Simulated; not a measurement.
# Na4O8B4, a composed functional: a self-consistent calculation at fixed positions

Program: an electronic-structure code (development build), plane waves with its own PAW datasets. The cell is a known structure type with other elements put in, then strained and with its atoms displaced. It was generated, and needn't be a real material.

## Input

Lengths are in Å, energies in eV and positions fractional. Keys for the starting density, mixing and convergence are left out.

```yaml
crystal:
  lattice:
    - [5.024304, 0.002813, 0.035592]
    - [0.003687, 6.633613, 0.031705]
    - [0.034297, 0.02331, 4.907975]
  atoms:
    - { symbol: Na, position: [0.597324, 0.897858, 0.019948] }
    - { symbol: Na, position: [0.467402, 0.149191, 0.523185] }
    - { symbol: Na, position: [0.907587, 0.388101, 0.493599] }
    - { symbol: Na, position: [0.054917, 0.661376, 0.002413] }
    - { symbol: O, position: [0.362794, 0.148234, 0.048556] }
    - { symbol: O, position: [0.70198, 0.820821, 0.627087] }
    - { symbol: O, position: [0.093739, 0.662687, 0.612269] }
    - { symbol: O, position: [0.901241, 0.320463, 0.045192] }
    - { symbol: O, position: [0.975992, 0.896776, 0.143152] }
    - { symbol: O, position: [0.030206, 0.090817, 0.67417] }
    - { symbol: O, position: [0.559115, 0.416537, 0.645115] }
    - { symbol: O, position: [0.444228, 0.566835, 0.154509] }
    - { symbol: B, position: [0.063476, 0.131798, 0.039395] }
    - { symbol: B, position: [0.939175, 0.900263, 0.462003] }
    - { symbol: B, position: [0.365913, 0.611822, 0.508108] }
    - { symbol: B, position: [0.595214, 0.38552, 0.97425] }
kpoints:
  mp_grid: { grid: [4, 3, 4], shift: [0.5, 0.0, 0.0] }
magnetization:
  spin_polarized: false
scf:
  occupations: { method: cold, width: 0.0181 }
  lower_state_search: "off"
hamiltonian:
  pseudopotentials: { kind: paw }
  xc: { exchange: pbe, correlation: lyp }
basis:
  ecutwfc: 420
```

## Result

- Free energy: -11122.5648 eV per cell, -695.1603 eV per atom (its zero depends on the PAW datasets)
- Energy extrapolated to zero smearing: -11122.5648 eV per cell
- Valence electrons: 96
- k-points at the start of the run: 24
- Spin: not polarised

Electrons near each atom are the smooth valence density's integral over a sphere (radii in Å: Na 1.40, O 0.95, B 1.15). The spheres may overlap, only waves up to 11 Å⁻¹ are summed, and the values aren't ionic charges.

| Atom | Electrons |
|---|---|
| Na 1 | 8.95 |
| Na 2 | 8.72 |
| Na 3 | 8.97 |
| Na 4 | 9.48 |
| O 5 | 5.75 |
| O 6 | 5.70 |
| O 7 | 5.77 |
| O 8 | 5.81 |
| O 9 | 5.83 |
| O 10 | 5.67 |
| O 11 | 5.76 |
| O 12 | 5.65 |
| B 13 | 3.65 |
| B 14 | 3.38 |
| B 15 | 2.93 |
| B 16 | 2.94 |

Long-wave Fourier components of the smooth valence density, as the integral over the cell of the density times exp(-iG·r), in electrons:

| h k l | d, Å | Re | Im |
|---|---|---|---|
| 0 1 0 | 6.633 | 0.52 | -0.27 |
| 1 0 0 | 5.024 | 4.90 | 5.23 |
| 0 0 1 | 4.907 | 3.00 | 4.10 |
| 1 1 0 | 4.007 | -3.61 | 6.86 |
| 1 -1 0 | 4.003 | -2.86 | -5.15 |
| 0 1 1 | 3.963 | 6.35 | 8.08 |
| 0 1 -1 | 3.927 | 3.70 | 8.17 |
| 1 0 1 | 3.535 | -1.31 | -2.70 |
| 1 0 -1 | 3.486 | 3.85 | -4.05 |
| 0 2 0 | 3.317 | -2.07 | 0.04 |
| 1 1 1 | 3.130 | -2.74 | -0.12 |
| 1 -1 1 | 3.110 | 3.13 | 5.41 |
| 1 -1 -1 | 3.094 | -1.48 | 4.53 |
| 1 1 -1 | 3.078 | -0.88 | 2.91 |

This state isn't known to be the ground state.
